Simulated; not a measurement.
# Zn2O2YP2, a composed functional: a self-consistent calculation at fixed positions

Program: an electronic-structure code (development build), plane waves with its own PAW datasets. The cell is a known structure type with other elements put in, then strained and with its atoms displaced. It was generated, and needn't be a real material.

## Input

Lengths are in Å, energies in eV and positions fractional. Keys for the starting density, mixing and convergence are left out.

```yaml
crystal:
  lattice:
    - [2.631484, 4.415552, 0.015586]
    - [-2.701515, 4.455984, -0.038544]
    - [0.08015, -0.019627, 7.702469]
  atoms:
    - { symbol: Zn, position: [0.682642, 0.671569, 0.70909] }
    - { symbol: Zn, position: [0.332434, 0.347864, 0.297931] }
    - { symbol: O, position: [0.679939, 0.637459, 0.446557] }
    - { symbol: O, position: [0.323522, 0.346984, 0.52944] }
    - { symbol: "Y", position: [0.996021, 0.990847, 0.996777] }
    - { symbol: P, position: [0.68206, 0.669715, 0.252432] }
    - { symbol: P, position: [0.328726, 0.344299, 0.748085] }
kpoints:
  mp_grid: { grid: [2, 2, 1], shift: [0, 0, 0] }
magnetization:
  spin_polarized: false
scf:
  occupations: { method: methfessel_paxton, width: 0.0105 }
hamiltonian:
  pseudopotentials: { kind: paw }
  xc: { preset: r2scan0, exx: 0.213 }
basis:
  ecutwfc: 500
```

## Result

The hybrid ran on the mesh above. Its free energy and density were then corrected to a 4×4×3 mesh, by adding the change that an r2SCAN run showed between the two meshes.

- Free energy: -13159.3200 eV per cell, -1879.9029 eV per atom (its zero depends on the PAW datasets)
- Valence electrons: 57
- k-points at the start of the run: 4
- Spin: not polarised

Electrons near each atom are the smooth valence density's integral over a sphere (radii in Å: Zn 1.40, O 0.95, Y 1.40, P 1.39). The spheres may overlap, only waves up to 11 Å⁻¹ are summed, and the values aren't ionic charges.

| Atom | Electrons |
|---|---|
| Zn 1 | 10.90 |
| Zn 2 | 11.31 |
| O 3 | 5.92 |
| O 4 | 5.82 |
| Y 5 | 8.44 |
| P 6 | 5.56 |
| P 7 | 4.75 |

Long-wave Fourier components of the smooth valence density, as its integral over the cell times exp(-iG·r), in electrons:

| h k l | d, Å | Re | Im |
|---|---|---|---|
| 0 0 1 | 7.701 | -8.09 | -0.51 |
| 0 1 0 | 4.601 | -13.1 | 0.89 |
| 1 0 0 | 4.539 | -9.27 | 0.74 |
| 1 1 0 | 4.435 | -11.2 | 1.81 |
| 0 1 -1 | 3.986 | 24.3 | -0.36 |
| 1 0 1 | 3.936 | 4.00 | 1.55 |
| 0 1 1 | 3.915 | 6.25 | 2.43 |
| 1 0 -1 | 3.885 | 22.2 | -0.44 |
| 1 1 -1 | 3.852 | 4.66 | 0.94 |
| 0 0 2 | 3.851 | -6.07 | 2.27 |
| 1 1 1 | 3.835 | 21.9 | -1.12 |
| 0 1 -2 | 2.983 | 5.56 | 0.12 |
| 1 0 2 | 2.958 | 13.4 | -2.09 |
| 0 1 2 | 2.924 | 13.3 | -2.85 |

This state isn't known to be the ground state.
